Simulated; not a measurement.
# Np2Os4, PBE +U with spin-orbit coupling: a self-consistent calculation at fixed positions

Program: an electronic-structure code (development build), plane waves with its own PAW datasets. The cell matches entry 1522345 of the Crystallography Open Database, at 1.003 times its volume per atom.

## Input

Lengths are in Å, energies in eV and positions fractional. Keys for the starting density, mixing and convergence are left out.

```yaml
crystal:
  lattice:
    - [0.0, 3.768314, 3.768314]
    - [3.768314, 0.0, 3.768314]
    - [3.768314, 3.768314, 0.0]
  atoms:
    - { symbol: Np, position: [0.0, 0.0, 0.0] }
    - { symbol: Np, position: [0.25, 0.25, 0.25] }
    - { symbol: Os, position: [0.625, 0.625, 0.625] }
    - { symbol: Os, position: [0.125, 0.625, 0.625] }
    - { symbol: Os, position: [0.625, 0.625, 0.125] }
    - { symbol: Os, position: [0.625, 0.125, 0.625] }
kpoints:
  mp_grid: { grid: [4, 4, 4], shift: [0.0, 0.0, 0.0] }
magnetization:
  noncollinear: true
  spin_orbit: true
scf:
  occupations: { method: fermi_dirac, width: 0.1034 }
hamiltonian:
  pseudopotentials: { kind: paw_fr }
  xc: pbe
  hubbard:
    projectors: all-electron-ortho-atomic
    sites: [{ species: Os, l: d, u_eff: 4.68 }]
basis:
  ecutwfc: 420
```

## Result

- Free energy: -74948.2693 eV per cell, -12491.3782 eV per atom (its zero depends on the PAW datasets)
- Energy extrapolated to zero smearing: -74948.0337 eV per cell
- Valence electrons: 94
- k-points at the start of the run: 8
- Spin: spinor wavefunctions, with every site's spin moment under 0.01 μB

Electrons near each atom are the smooth valence density's integral over a sphere (radii in Å: Np 1.40, Os 1.40). The spheres may overlap, only waves up to 11 Å⁻¹ are summed, and the values aren't ionic charges.

| Atom | Electrons |
|---|---|
| Np 1 | 12.10 |
| Np 2 | 12.10 |
| Os 3 | 15.11 |
| Os 4 | 15.11 |
| Os 5 | 15.11 |
| Os 6 | 15.11 |

Eigenvalues of the Hubbard occupation matrices (spin and orbital together):

- Os 3 5d: 0.57 0.57 0.59 0.59 0.66 0.66 0.80 0.80 0.85 0.85
- Os 4 5d: 0.57 0.57 0.59 0.59 0.66 0.66 0.80 0.80 0.85 0.85
- Os 5 5d: 0.57 0.57 0.59 0.59 0.66 0.66 0.80 0.80 0.85 0.85
- Os 6 5d: 0.57 0.57 0.59 0.59 0.66 0.66 0.80 0.80 0.85 0.85

Long-wave Fourier components of the smooth valence density, as the integral over the cell of the density times exp(-iG·r), in electrons:

| h k l | d, Å | Re | Im |
|---|---|---|---|
| 0 0 1 | 4.351 | -7.33 | 7.33 |
| 0 1 0 | 4.351 | -7.33 | 7.33 |
| 1 0 0 | 4.351 | -7.33 | 7.33 |
| 1 1 1 | 4.351 | -7.33 | -7.33 |
| 0 1 -1 | 2.665 | 10.5 | 0.00 |
| 1 0 -1 | 2.665 | 10.5 | 0.00 |
| 1 1 2 | 2.665 | 10.5 | 0.00 |
| 1 -1 0 | 2.665 | 10.5 | 0.00 |
| 1 2 1 | 2.665 | 10.5 | 0.00 |
| 2 1 1 | 2.665 | 10.5 | 0.00 |
| 1 1 -1 | 2.272 | 12.9 | -12.9 |
| 1 2 0 | 2.272 | 12.9 | 12.9 |
| 2 1 0 | 2.272 | 12.9 | 12.9 |
| 2 2 1 | 2.272 | 12.9 | -12.9 |

This state isn't known to be the ground state. An open f shell has many self-consistent states, and a run often ends in a higher one.
